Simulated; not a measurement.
# V2O2Cl2, r2SCAN: a self-consistent calculation at fixed positions

Program: an electronic-structure code (development build), plane waves with its own PAW datasets. The cell is a slab in vacuum. It was generated, and needn't be a real material.

## Input

Lengths are in Å, energies in eV and positions fractional. Keys for the starting density, mixing and convergence are left out.

```yaml
crystal:
  lattice:
    - [7.745542, 0.0, 0.0]
    - [-0.060316, -3.524883, 0.0]
    - [0.0, 0.0, 18.9177969]
  atoms:
    - { symbol: V, position: [0.078257, 0.514605, 0.44931236] }
    - { symbol: V, position: [0.942926, 0.007855, 0.54665255] }
    - { symbol: O, position: [0.946222, 0.008672, 0.45260905] }
    - { symbol: O, position: [0.065289, 0.492829, 0.5452158] }
    - { symbol: Cl, position: [0.317213, 0.992024, 0.45060979] }
    - { symbol: Cl, position: [0.71455, 0.473864, 0.55068764] }
kpoints:
  mp_grid: { grid: [3, 5, 1], shift: [0.5, 0.5, 0.0] }
magnetization:
  spin_polarized: false
scf:
  occupations: { method: fermi_dirac, width: 0.109 }
  lower_state_search: "off"
hamiltonian:
  pseudopotentials: { kind: paw }
  xc: r2scan
efield:
  axis: 3
  dipole_correction: true
basis:
  ecutwfc: 500
```

## Result

- Free energy: -9141.7240 eV per cell, -1523.6207 eV per atom (its zero depends on the PAW datasets)
- Energy extrapolated to zero smearing: -9141.5730 eV per cell
- Valence electrons: 52
- k-points at the start of the run: 8
- Spin: not polarised

Electrons near each atom are the smooth valence density's integral over a sphere (radii in Å: V 1.40, O 0.95, Cl 1.28). The spheres may overlap, only waves up to 11 Å⁻¹ are summed, and the values aren't ionic charges.

| Atom | Electrons |
|---|---|
| V 1 | 12.51 |
| V 2 | 12.75 |
| O 3 | 5.74 |
| O 4 | 5.75 |
| Cl 5 | 6.20 |
| Cl 6 | 6.23 |

Long-wave Fourier components of the smooth valence density, as its integral over the cell times exp(-iG·r), in electrons:

| h k l | d, Å | Re | Im |
|---|---|---|---|
| 0 0 1 | 18.918 | -48.9 | -0.33 |
| 0 0 2 | 9.459 | 40.5 | 0.56 |
| 1 0 0 | 7.744 | 28.0 | -1.41 |
| 1 0 1 | 7.167 | -31.9 | 1.51 |
| 1 0 -1 | 7.167 | -21.3 | 1.16 |
| 0 0 3 | 6.306 | -28.3 | -0.60 |
| 1 0 2 | 5.992 | 32.0 | -1.46 |
| 1 0 -2 | 5.992 | 12.9 | -0.73 |
| 1 0 3 | 4.890 | -28.5 | 1.32 |
| 1 0 -3 | 4.890 | -4.23 | 0.17 |
| 0 0 4 | 4.729 | 14.8 | 0.45 |
| 1 0 4 | 4.036 | 21.9 | -1.13 |
| 1 0 -4 | 4.036 | -3.54 | 0.47 |
| 2 0 0 | 3.872 | 12.5 | -0.71 |

This state isn't known to be the ground state.
